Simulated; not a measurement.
# Ge2Pr2, PBE with spin-orbit coupling: a self-consistent calculation at fixed positions

Program: an electronic-structure code (development build), plane waves with its own PAW datasets. The cell is strained, with displaced atoms. It was generated, and needn't be a real material.

## Input

Lengths are in Å, energies in eV and positions fractional. Keys for the starting density, mixing and convergence are left out.

```yaml
crystal:
  lattice:
    - [4.573704, -0.0638, -0.105734]
    - [2.365982, -5.802301, -0.111115]
    - [0.096045, -0.04266, -4.112446]
  atoms:
    - { symbol: Ge, position: [0.081737, 0.83103, 0.773] }
    - { symbol: Ge, position: [0.974919, 0.142581, 0.341064] }
    - { symbol: Pr, position: [0.377603, 0.243682, 0.757741], spin: 2, spin_axis: [0.99964, -0.01394, -0.02311] }
    - { symbol: Pr, position: [0.585549, 0.721701, 0.287807], spin: 2, spin_axis: [0.99964, -0.01394, -0.02311] }
kpoints:
  mp_grid: { grid: [4, 3, 5], shift: [0.5, 0.0, 0.0] }
magnetization:
  noncollinear: true
  spin_orbit: true
scf:
  occupations: { method: fermi_dirac }
hamiltonian:
  pseudopotentials: { kind: paw_fr }
  xc: pbe
basis:
  ecutwfc: 420
```

## Result

- Free energy: -22474.9384 eV per cell, -5618.7346 eV per atom (its zero depends on the PAW datasets)
- Energy extrapolated to zero smearing: -22474.7448 eV per cell
- Valence electrons: 54
- k-points at the start of the run: 60
- Spin: spinor wavefunctions
- Total spin moment of the cell: about (1.9, 3.9, 2.7) μB

Electrons near each atom are the smooth valence density's integral over a sphere (radii in Å: Ge 1.40, Pr 1.40). The spheres may overlap, only waves up to 11 Å⁻¹ are summed, and the values aren't ionic charges. The spin moments are the program's own, under a smooth weight round each atom that overlaps its neighbours', so an atom can show some of a neighbour's spin and they needn't add up to the total.

| Atom | Electrons | Spin moment (x, y, z), μB |
|---|---|---|
| Ge 1 | 12.98 | 0.01, 0.01, 0.01 |
| Ge 2 | 13.01 | 0.01, 0.01, 0.01 |
| Pr 3 | 10.45 | 0.72, 1.51, 1.04 |
| Pr 4 | 10.44 | 0.72, 1.49, 1.06 |

Long-wave Fourier components of the smooth valence density, as the integral over the cell of the density times exp(-iG·r), in electrons:

| h k l | d, Å | Re | Im |
|---|---|---|---|
| 0 1 0 | 5.768 | 12.6 | 1.01 |
| 1 1 0 | 4.287 | 9.34 | -3.82 |
| 1 0 0 | 4.209 | 8.24 | -5.35 |
| 0 0 1 | 4.109 | -6.04 | 1.91 |
| 0 1 1 | 3.378 | -5.47 | 4.81 |
| 0 1 -1 | 3.316 | 0.71 | 2.97 |
| 1 1 1 | 3.044 | -22.2 | 5.79 |
| 1 0 1 | 2.993 | 9.62 | -1.41 |
| 1 2 0 | 2.982 | 8.09 | 3.17 |
| 1 -1 0 | 2.904 | 11.6 | -1.20 |
| 1 1 -1 | 2.894 | 16.4 | 5.45 |
| 1 0 -1 | 2.889 | -15.1 | -3.18 |
| 0 2 0 | 2.884 | -17.5 | -3.47 |
| 1 2 1 | 2.467 | -19.9 | 5.06 |

This state isn't known to be the ground state. An open f shell has many self-consistent states, and a run often ends in a higher one.
